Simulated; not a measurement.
# Sm2Fe10, r2SCAN: a self-consistent calculation at fixed positions

Program: an electronic-structure code (development build), plane waves with its own PAW datasets. The cell is a slab in vacuum. It was generated, and needn't be a real material.

## Input

Lengths are in Å, energies in eV and positions fractional. Keys for the starting density, mixing and convergence are left out.

```yaml
crystal:
  lattice:
    - [5.094415, 0.0, 0.0]
    - [-2.486816, 4.420923, 0.0]
    - [0.0, 0.0, 18.058295]
  atoms:
    - { symbol: Sm, position: [0.982337, 0.996396, 0.060256] }
    - { symbol: Sm, position: [0.000989, 0.997675, 0.294141] }
    - { symbol: Fe, position: [0.335122, 0.685309, 0.053592] }
    - { symbol: Fe, position: [0.343482, 0.672743, 0.289488] }
    - { symbol: Fe, position: [0.652496, 0.326813, 0.055923] }
    - { symbol: Fe, position: [0.668285, 0.330142, 0.289358] }
    - { symbol: Fe, position: [0.501186, 0.983376, 0.172362] }
    - { symbol: Fe, position: [0.506988, 0.999993, 0.406602] }
    - { symbol: Fe, position: [0.505912, 0.520263, 0.173123] }
    - { symbol: Fe, position: [0.532963, 0.518369, 0.409149] }
    - { symbol: Fe, position: [0.996195, 0.498364, 0.174175] }
    - { symbol: Fe, position: [0.02078, 0.509141, 0.402296] }
kpoints:
  mp_grid: { grid: [4, 4, 1], shift: [0.5, 0.5, 0.0] }
magnetization:
  spin_polarized: false
scf:
  occupations: { method: fermi_dirac }
  lower_state_search: standard
hamiltonian:
  pseudopotentials: { kind: paw }
  xc: r2scan
basis:
  ecutwfc: 500
```

## Result

- Free energy: -61345.3587 eV per cell, -5112.1132 eV per atom (its zero depends on the PAW datasets)
- Energy extrapolated to zero smearing: -61344.6780 eV per cell
- Valence electrons: 192
- k-points at the start of the run: 8
- Spin: not polarised

Electrons near each atom are the smooth valence density's integral over a sphere (radii in Å: Sm 1.40, Fe 1.40). The spheres may overlap, only waves up to 11 Å⁻¹ are summed, and the values aren't ionic charges.

| Atom | Electrons |
|---|---|
| Sm 1 | 13.71 |
| Sm 2 | 13.69 |
| Fe 3 | 15.42 |
| Fe 4 | 15.70 |
| Fe 5 | 15.41 |
| Fe 6 | 15.65 |
| Fe 7 | 15.74 |
| Fe 8 | 15.47 |
| Fe 9 | 15.72 |
| Fe 10 | 15.45 |
| Fe 11 | 15.66 |
| Fe 12 | 15.50 |

Long-wave Fourier components of the smooth valence density, as its integral over the cell times exp(-iG·r), in electrons:

| h k l | d, Å | Re | Im |
|---|---|---|---|
| 0 0 1 | 18.058 | 14.9 | -131 |
| 0 0 2 | 9.029 | -13.9 | -2.62 |
| 0 0 3 | 6.019 | 15.4 | -44.1 |
| 0 0 4 | 4.515 | -17.6 | -5.12 |
| 1 0 0 | 4.440 | -32.7 | 3.71 |
| 0 1 0 | 4.421 | -28.2 | 6.34 |
| 1 -1 0 | 4.388 | -31.7 | 2.95 |
| 1 0 1 | 4.312 | 4.44 | 21.6 |
| 1 0 -1 | 4.312 | -0.58 | -22.5 |
| 0 1 1 | 4.294 | 8.77 | 20.5 |
| 0 1 -1 | 4.294 | 0.22 | -20.4 |
| 1 -1 1 | 4.264 | 4.43 | 23.2 |
| 1 -1 -1 | 4.264 | -0.48 | -21.5 |
| 1 0 2 | 3.984 | 0.80 | 0.34 |

This state isn't known to be the ground state.
